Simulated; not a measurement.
# Rb3F6Bi, r2SCAN: a self-consistent calculation at fixed positions

Program: an electronic-structure code (development build), plane waves with its own PAW datasets. The cell is a known structure type with other elements put in, at an estimated volume. It was generated, and needn't be a real material.

## Input

Lengths are in Å, energies in eV and positions fractional. Keys for the starting density, mixing and convergence are left out.

```yaml
crystal:
  lattice:
    - [0.0, 6.591113, 0.0]
    - [6.591113, 0.0, 0.0]
    - [3.295556, 3.295556, -4.759127]
  atoms:
    - { symbol: Rb, position: [0.5, 0.5, 0.0] }
    - { symbol: F, position: [0.21, 0.21, 0.58] }
    - { symbol: F, position: [0.79, 0.79, 0.42] }
    - { symbol: Rb, position: [0.75, 0.25, 0.5] }
    - { symbol: Rb, position: [0.25, 0.75, 0.5] }
    - { symbol: F, position: [0.0, 0.29, 0.0] }
    - { symbol: F, position: [0.29, 0.0, 0.0] }
    - { symbol: F, position: [0.0, 0.71, 0.0] }
    - { symbol: F, position: [0.71, 0.0, 0.0] }
    - { symbol: Bi, position: [0.0, 0.0, 0.0] }
kpoints:
  mp_grid: { grid: [4, 4, 4], shift: [0.0, 0.0, 0.0] }
magnetization:
  spin_polarized: false
scf:
  occupations: { method: fermi_dirac, width: 0.0964 }
  lower_state_search: "off"
hamiltonian:
  pseudopotentials: { kind: paw }
  xc: r2scan
basis:
  ecutwfc: 500
```

## Result

- Free energy: -27107.4232 eV per cell, -2710.7423 eV per atom (its zero depends on the PAW datasets)
- Energy extrapolated to zero smearing: -27107.4228 eV per cell
- Valence electrons: 84
- k-points at the start of the run: 13
- Spin: not polarised

Electrons near each atom are the smooth valence density's integral over a sphere (radii in Å: Rb 1.40, F 0.96, Bi 1.40). The spheres may overlap, only waves up to 11 Å⁻¹ are summed, and the values aren't ionic charges.

| Atom | Electrons |
|---|---|
| Rb 1 | 7.45 |
| F 2 | 6.80 |
| F 3 | 6.80 |
| Rb 4 | 7.47 |
| Rb 5 | 7.47 |
| F 6 | 6.85 |
| F 7 | 6.85 |
| F 8 | 6.85 |
| F 9 | 6.85 |
| Bi 10 | 14.08 |

Long-wave Fourier components of the smooth valence density, as its integral over the cell times exp(-iG·r), in electrons:

| h k l | d, Å | Re | Im |
|---|---|---|---|
| 0 1 0 | 5.419 | 18.3 | 0.00 |
| 0 1 1 | 5.419 | 18.3 | 0.00 |
| 1 0 0 | 5.419 | 18.3 | 0.00 |
| 1 0 1 | 5.419 | 18.3 | 0.00 |
| 0 0 1 | 4.759 | 19.4 | 0.00 |
| 1 1 1 | 4.661 | 11.1 | 0.00 |
| 1 -1 0 | 4.661 | 11.1 | 0.00 |
| 1 1 0 | 3.330 | 6.70 | 0.00 |
| 1 1 2 | 3.330 | 6.70 | 0.00 |
| 1 -1 1 | 3.330 | 6.70 | 0.00 |
| 1 -1 -1 | 3.330 | 6.70 | 0.00 |
| 0 2 1 | 3.296 | 35.9 | 0.00 |
| 2 0 1 | 3.296 | 35.9 | 0.00 |
| 0 1 -1 | 2.859 | 4.32 | 0.00 |

This state isn't known to be the ground state.
